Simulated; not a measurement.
# SnK2Cl5Au, a composed functional: a self-consistent calculation at fixed positions

Program: an electronic-structure code (development build), plane waves with its own PAW datasets. The cell is a crystal's, with a point defect. It was generated, and needn't be a real material.

## Input

Lengths are in Å, energies in eV and positions fractional. Keys for the starting density, mixing and convergence are left out.

```yaml
crystal:
  lattice:
    - [-0.159877, 4.616751, 4.637747]
    - [4.828764, -0.409716, 4.887586]
    - [4.627857, 4.665683, -0.208809]
  atoms:
    - { symbol: Sn, position: [0.031312, 0.022205, 0.949189] }
    - { symbol: K, position: [0.270284, 0.233549, 0.231539] }
    - { symbol: K, position: [0.715992, 0.772159, 0.787341] }
    - { symbol: Cl, position: [0.712566, 0.272394, 0.254866] }
    - { symbol: Cl, position: [0.252532, 0.765448, 0.258175] }
    - { symbol: Cl, position: [0.298154, 0.750293, 0.743278] }
    - { symbol: Cl, position: [0.757555, 0.272162, 0.731624] }
    - { symbol: Cl, position: [0.230172, 0.252551, 0.782851] }
    - { symbol: Au, position: [0.732556, 0.790152, 0.183417] }
kpoints:
  mp_grid: { grid: [3, 3, 3], shift: [0.0, 0.0, 0.0] }
magnetization:
  spin_polarized: false
scf:
  occupations: { method: fermi_dirac }
  lower_state_search: "off"
hamiltonian:
  pseudopotentials: { kind: paw }
  xc: { exchange: { b88: 0.63, slater: 0.37 }, correlation: lyp }
basis:
  ecutwfc: 420
```

## Result

- Free energy: -27342.7248 eV per cell, -3038.0805 eV per atom (its zero depends on the PAW datasets)
- Energy extrapolated to zero smearing: -27342.7248 eV per cell
- Valence electrons: 86
- k-points at the start of the run: 14
- Spin: not polarised

Electrons near each atom are the smooth valence density's integral over a sphere (radii in Å: Sn 1.40, K 1.40, Cl 1.28, Au 1.40). The spheres may overlap, only waves up to 11 Å⁻¹ are summed, and the values aren't ionic charges.

| Atom | Electrons |
|---|---|
| Sn 1 | 12.65 |
| K 2 | 7.82 |
| K 3 | 7.89 |
| Cl 4 | 6.18 |
| Cl 5 | 6.19 |
| Cl 6 | 6.26 |
| Cl 7 | 6.24 |
| Cl 8 | 6.40 |
| Au 9 | 17.83 |

Long-wave Fourier components of the smooth valence density, as its integral over the cell times exp(-iG·r), in electrons:

| h k l | d, Å | Re | Im |
|---|---|---|---|
| 0 1 0 | 5.917 | 16.4 | 8.66 |
| 0 0 1 | 5.598 | 20.0 | -6.10 |
| 1 0 0 | 5.529 | 4.81 | 8.51 |
| 1 1 1 | 5.286 | 5.86 | 9.64 |
| 1 1 0 | 4.851 | -2.95 | -4.89 |
| 1 0 1 | 4.820 | 15.6 | 8.69 |
| 0 1 1 | 4.798 | 18.1 | 4.15 |
| 0 1 -1 | 3.592 | 5.18 | 4.68 |
| 1 -1 0 | 3.534 | 20.0 | 4.37 |
| 1 2 1 | 3.417 | 2.31 | -2.19 |
| 1 0 -1 | 3.406 | 2.21 | -0.81 |
| 1 1 2 | 3.281 | 16.4 | 9.98 |
| 2 1 1 | 3.269 | 2.79 | -6.23 |
| 1 -1 1 | 3.051 | 13.9 | -2.79 |

This state isn't known to be the ground state.
